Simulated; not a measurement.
# Co4Ga4Er4, PBE: a self-consistent calculation at fixed positions

Program: an electronic-structure code (development build), plane waves with its own PAW datasets. The cell is strained, with displaced atoms. It was generated, and needn't be a real material.

## Input

Lengths are in Å, energies in eV and positions fractional. Keys for the starting density, mixing and convergence are left out.

```yaml
crystal:
  lattice:
    - [7.080965, -0.083599, 0.068151]
    - [-0.052152, 4.352731, 0.006855]
    - [0.06822, 0.011, 7.104049]
  atoms:
    - { symbol: Co, position: [0.810162, 0.249233, 0.587145] }
    - { symbol: Co, position: [0.676252, 0.681149, 0.094531] }
    - { symbol: Co, position: [0.277588, 0.27782, 0.882802] }
    - { symbol: Co, position: [0.182032, 0.729013, 0.397593] }
    - { symbol: Ga, position: [0.18644, 0.297833, 0.592913] }
    - { symbol: Ga, position: [0.39676, 0.748806, 0.053671] }
    - { symbol: Ga, position: [0.642779, 0.260312, 0.946945] }
    - { symbol: Ga, position: [0.894706, 0.856965, 0.485383] }
    - { symbol: Er, position: [0.048614, 0.262855, 0.165086] }
    - { symbol: Er, position: [0.477948, 0.744988, 0.71058] }
    - { symbol: Er, position: [0.549223, 0.226145, 0.32698] }
    - { symbol: Er, position: [0.031204, 0.670543, 0.852284] }
kpoints:
  mp_grid: { grid: [3, 4, 3], shift: [0.5, 0.5, 0.0] }
magnetization:
  spin_polarized: false
scf:
  occupations: { method: fermi_dirac }
  lower_state_search: "off"
hamiltonian:
  pseudopotentials: { kind: paw }
  xc: pbe
basis:
  ecutwfc: 420
```

## Result

- Free energy: -83980.0252 eV per cell, -6998.3354 eV per atom (its zero depends on the PAW datasets)
- Energy extrapolated to zero smearing: -83978.8875 eV per cell
- Valence electrons: 208
- k-points at the start of the run: 18
- Spin: not polarised

Electrons near each atom are the smooth valence density's integral over a sphere (radii in Å: Co 1.39, Ga 1.40, Er 1.40). The spheres may overlap, only waves up to 11 Å⁻¹ are summed, and the values aren't ionic charges.

| Atom | Electrons |
|---|---|
| Co 1 | 16.92 |
| Co 2 | 17.11 |
| Co 3 | 17.08 |
| Co 4 | 16.69 |
| Ga 5 | 12.44 |
| Ga 6 | 12.67 |
| Ga 7 | 12.36 |
| Ga 8 | 12.76 |
| Er 9 | 20.14 |
| Er 10 | 20.16 |
| Er 11 | 20.11 |
| Er 12 | 20.22 |

Long-wave Fourier components of the smooth valence density, as its integral over the cell times exp(-iG·r), in electrons:

| h k l | d, Å | Re | Im |
|---|---|---|---|
| 0 0 1 | 7.103 | 7.36 | 6.52 |
| 1 0 0 | 7.079 | -0.46 | -9.34 |
| 1 0 1 | 5.063 | -3.54 | -3.57 |
| 1 0 -1 | 4.966 | -21.2 | -4.77 |
| 0 1 0 | 4.352 | -15.7 | -4.98 |
| 1 -1 0 | 3.747 | -10.3 | 12.2 |
| 0 1 1 | 3.716 | -27.7 | -2.20 |
| 0 1 -1 | 3.705 | -4.75 | 12.7 |
| 1 1 0 | 3.668 | 1.83 | 3.58 |
| 0 0 2 | 3.551 | 10.1 | 1.55 |
| 2 0 0 | 3.539 | 12.4 | -25.2 |
| 1 -1 1 | 3.324 | 4.96 | -0.23 |
| 1 -1 -1 | 3.304 | 21.8 | 1.61 |
| 1 1 1 | 3.277 | -23.2 | -26.4 |

This state isn't known to be the ground state.
